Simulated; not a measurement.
# SbNa2Mo2O, PBE: a self-consistent calculation at fixed positions

Program: an electronic-structure code (development build), plane waves with its own PAW datasets. The cell is a crystal's, with a point defect. It was generated, and needn't be a real material.

## Input

Lengths are in Å, energies in eV and positions fractional. Keys for the starting density, mixing and convergence are left out.

```yaml
crystal:
  lattice:
    - [-0.014491, 4.152425, -0.006837]
    - [4.135265, -0.014491, 0.014613]
    - [2.031254, 2.082597, -8.453487]
  atoms:
    - { symbol: Sb, position: [0.133486, 0.048843, 0.741929] }
    - { symbol: Na, position: [0.305209, 0.309788, 0.386947] }
    - { symbol: Na, position: [0.700607, 0.684346, 0.64924] }
    - { symbol: Mo, position: [0.497919, 0.959521, 0.018469] }
    - { symbol: Mo, position: [0.061031, 0.509724, 0.990697] }
    - { symbol: O, position: [0.479353, 0.471696, 0.992355] }
kpoints:
  mp_grid: { grid: [5, 5, 2], shift: [0.0, 0.0, 0.0] }
magnetization:
  spin_polarized: false
scf:
  occupations: { method: fermi_dirac }
  lower_state_search: "off"
hamiltonian:
  pseudopotentials: { kind: paw }
  xc: pbe
total_charge: 1
basis:
  ecutwfc: 420
```

## Result

- Free energy: -19941.1231 eV per cell, -3323.5205 eV per atom (its zero depends on the PAW datasets)
- Energy extrapolated to zero smearing: -19941.0424 eV per cell
- Valence electrons: 66
- k-points at the start of the run: 26
- Spin: not polarised

Electrons near each atom are the smooth valence density's integral over a sphere (radii in Å: Sb 1.40, Na 1.40, Mo 1.40, O 0.95). The spheres may overlap, only waves up to 11 Å⁻¹ are summed, and the values aren't ionic charges.

| Atom | Electrons |
|---|---|
| Sb 1 | 13.11 |
| Na 2 | 8.15 |
| Na 3 | 8.32 |
| Mo 4 | 12.47 |
| Mo 5 | 12.97 |
| O 6 | 5.85 |

Long-wave Fourier components of the smooth valence density, as its integral over the cell times exp(-iG·r), in electrons:

| h k l | d, Å | Re | Im |
|---|---|---|---|
| 0 0 1 | 8.457 | 19.2 | 14.7 |
| 0 0 2 | 4.229 | 12.4 | -1.58 |
| 1 0 1 | 4.036 | -4.42 | 5.52 |
| 1 0 0 | 4.030 | -2.97 | -12.5 |
| 0 1 0 | 4.023 | -0.30 | -1.10 |
| 0 1 1 | 4.010 | -8.16 | 11.5 |
| 1 0 2 | 3.349 | 1.28 | 1.54 |
| 0 1 -1 | 3.346 | 4.44 | -3.66 |
| 1 0 -1 | 3.338 | -0.24 | -9.91 |
| 0 1 2 | 3.323 | -0.86 | -2.35 |
| 1 -1 0 | 2.940 | 10.7 | -0.99 |
| 1 1 1 | 2.920 | 10.6 | 5.74 |
| 0 0 3 | 2.819 | 28.9 | -12.1 |
| 1 -1 1 | 2.784 | -13.5 | 12.7 |

This state isn't known to be the ground state.
